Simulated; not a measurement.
# Ba4Sn4Zn2, PBE: a self-consistent calculation at fixed positions

Program: an electronic-structure code (development build), plane waves with its own PAW datasets. The cell is a known structure type with other elements put in, at an estimated volume. It was generated, and needn't be a real material.

## Input

Lengths are in Å, energies in eV and positions fractional. Keys for the starting density, mixing and convergence are left out.

```yaml
crystal:
  lattice:
    - [0.0, 0.0, 6.930911]
    - [7.037269, -3.581075, 3.465455]
    - [7.037269, 3.581075, -3.465455]
  atoms:
    - { symbol: Ba, position: [0.29777, 0.06494, 0.66048] }
    - { symbol: Ba, position: [0.70223, 0.93506, 0.33952] }
    - { symbol: Ba, position: [0.20223, 0.66048, 0.06494] }
    - { symbol: Ba, position: [0.79777, 0.33952, 0.93506] }
    - { symbol: Sn, position: [0.29336, 0.81765, 0.40437] }
    - { symbol: Sn, position: [0.70664, 0.18235, 0.59563] }
    - { symbol: Sn, position: [0.20664, 0.40437, 0.81765] }
    - { symbol: Sn, position: [0.79336, 0.59563, 0.18235] }
    - { symbol: Zn, position: [0.25, 0.5, 0.5] }
    - { symbol: Zn, position: [0.75, 0.5, 0.5] }
kpoints:
  mp_grid: { grid: [4, 3, 3], shift: [0.5, 0.0, 0.0] }
magnetization:
  spin_polarized: false
scf:
  occupations: { method: fermi_dirac, width: 0.0808 }
  lower_state_search: "off"
hamiltonian:
  pseudopotentials: { kind: paw }
  xc: pbe
basis:
  ecutwfc: 420
```

## Result

- Free energy: -54537.8498 eV per cell, -5453.7850 eV per atom (its zero depends on the PAW datasets)
- Energy extrapolated to zero smearing: -54537.7718 eV per cell
- Valence electrons: 120
- k-points at the start of the run: 12
- Spin: not polarised

Electrons near each atom are the smooth valence density's integral over a sphere (radii in Å: Ba 1.40, Sn 1.40, Zn 1.40). The spheres may overlap, only waves up to 11 Å⁻¹ are summed, and the values aren't ionic charges.

| Atom | Electrons |
|---|---|
| Ba 1 | 7.37 |
| Ba 2 | 7.37 |
| Ba 3 | 7.37 |
| Ba 4 | 7.37 |
| Sn 5 | 12.28 |
| Sn 6 | 12.28 |
| Sn 7 | 12.28 |
| Sn 8 | 12.28 |
| Zn 9 | 11.27 |
| Zn 10 | 11.27 |

Long-wave Fourier components of the smooth valence density, as its integral over the cell times exp(-iG·r), in electrons:

| h k l | d, Å | Re | Im |
|---|---|---|---|
| 0 1 1 | 7.037 | 26.2 | 0.00 |
| 0 0 1 | 6.383 | -26.2 | 0.00 |
| 0 1 0 | 6.383 | -26.2 | 0.00 |
| 1 0 -2 | 4.065 | -18.7 | 0.00 |
| 1 -1 -1 | 4.065 | 18.7 | 0.00 |
| 1 1 1 | 4.065 | -18.7 | 0.00 |
| 1 2 0 | 4.065 | 18.7 | 0.00 |
| 0 1 2 | 3.925 | -18.7 | 0.00 |
| 0 2 1 | 3.925 | -18.7 | 0.00 |
| 0 1 -1 | 3.581 | -28.7 | 0.00 |
| 0 2 2 | 3.519 | -33.2 | 0.00 |
| 2 1 -1 | 3.466 | 35.8 | 0.00 |
| 0 0 2 | 3.192 | 14.1 | 0.00 |
| 0 2 0 | 3.192 | 14.1 | 0.00 |

This state isn't known to be the ground state.
